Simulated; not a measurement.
# Mn2Si2Np, HSE06: a self-consistent calculation at fixed positions

Program: an electronic-structure code (development build), plane waves with its own PAW datasets. The cell matches entry 1538024 of the Crystallography Open Database, at 1.048 times its volume per atom.

## Input

Lengths are in Å, energies in eV and positions fractional. Keys for the starting density, mixing and convergence are left out.

```yaml
crystal:
  lattice:
    - [0.0, 3.955702, 0.0]
    - [3.955702, 0.0, 0.0]
    - [1.977851, 1.977851, -4.843323]
  atoms:
    - { symbol: Mn, position: [0.75, 0.25, 0.5], spin: 4.5 }
    - { symbol: Mn, position: [0.25, 0.75, 0.5], spin: 4.5 }
    - { symbol: Si, position: [0.375, 0.375, 0.25], spin: 0.0 }
    - { symbol: Si, position: [0.625, 0.625, 0.75], spin: 0.0 }
    - { symbol: Np, position: [0.0, 0.0, 0.0], spin: 3.0 }
kpoints:
  mp_grid: { grid: [5, 5, 4], shift: [0, 0, 0] }
magnetization:
  spin_polarized: true
scf:
  occupations: { method: fermi_dirac }
hamiltonian:
  pseudopotentials: { kind: paw }
  xc: hse06
basis:
  ecutwfc: 420
```

## Result

- Free energy: -23633.1301 eV per cell, -4726.6260 eV per atom (its zero depends on the PAW datasets)
- Energy extrapolated to zero smearing: -23633.0984 eV per cell
- Valence electrons: 53
- k-points at the start of the run: 33
- Spin: collinear
- Total spin moment of the cell: about 3.1 μB

Electrons near each atom are the smooth valence density's integral over a sphere (radii in Å: Mn 1.40, Si 1.40, Np 1.40). The spheres may overlap, only waves up to 11 Å⁻¹ are summed, and the values aren't ionic charges. The spin moments are the program's own, from other spheres that don't overlap.

| Atom | Electrons | Spin moment, μB |
|---|---|---|
| Mn 1 | 14.94 | 3.39 |
| Mn 2 | 14.94 | 3.39 |
| Si 3 | 4.04 | -0.07 |
| Si 4 | 4.04 | -0.07 |
| Np 5 | 12.11 | -3.52 |

Long-wave Fourier components of the smooth valence density, as the integral over the cell of the density times exp(-iG·r), in electrons:

| h k l | d, Å | Re | Im |
|---|---|---|---|
| 0 0 1 | 4.843 | -15.1 | 0.00 |
| 0 1 0 | 3.662 | 5.85 | 0.00 |
| 0 1 1 | 3.662 | 5.86 | 0.00 |
| 1 0 0 | 3.662 | 5.87 | 0.00 |
| 1 0 1 | 3.662 | 5.87 | 0.00 |
| 1 1 1 | 2.797 | -12.3 | 0.00 |
| 1 -1 0 | 2.797 | -12.3 | 0.00 |
| 0 1 2 | 2.501 | 5.58 | 0.00 |
| 0 1 -1 | 2.501 | 5.58 | 0.00 |
| 1 0 2 | 2.501 | 5.62 | 0.00 |
| 1 0 -1 | 2.501 | 5.61 | 0.00 |
| 1 1 0 | 2.422 | 22.3 | 0.00 |
| 1 1 2 | 2.422 | 22.3 | 0.00 |
| 1 -1 1 | 2.422 | 22.3 | 0.00 |

This state isn't known to be the ground state. An open f shell has many self-consistent states, and a run often ends in a higher one.
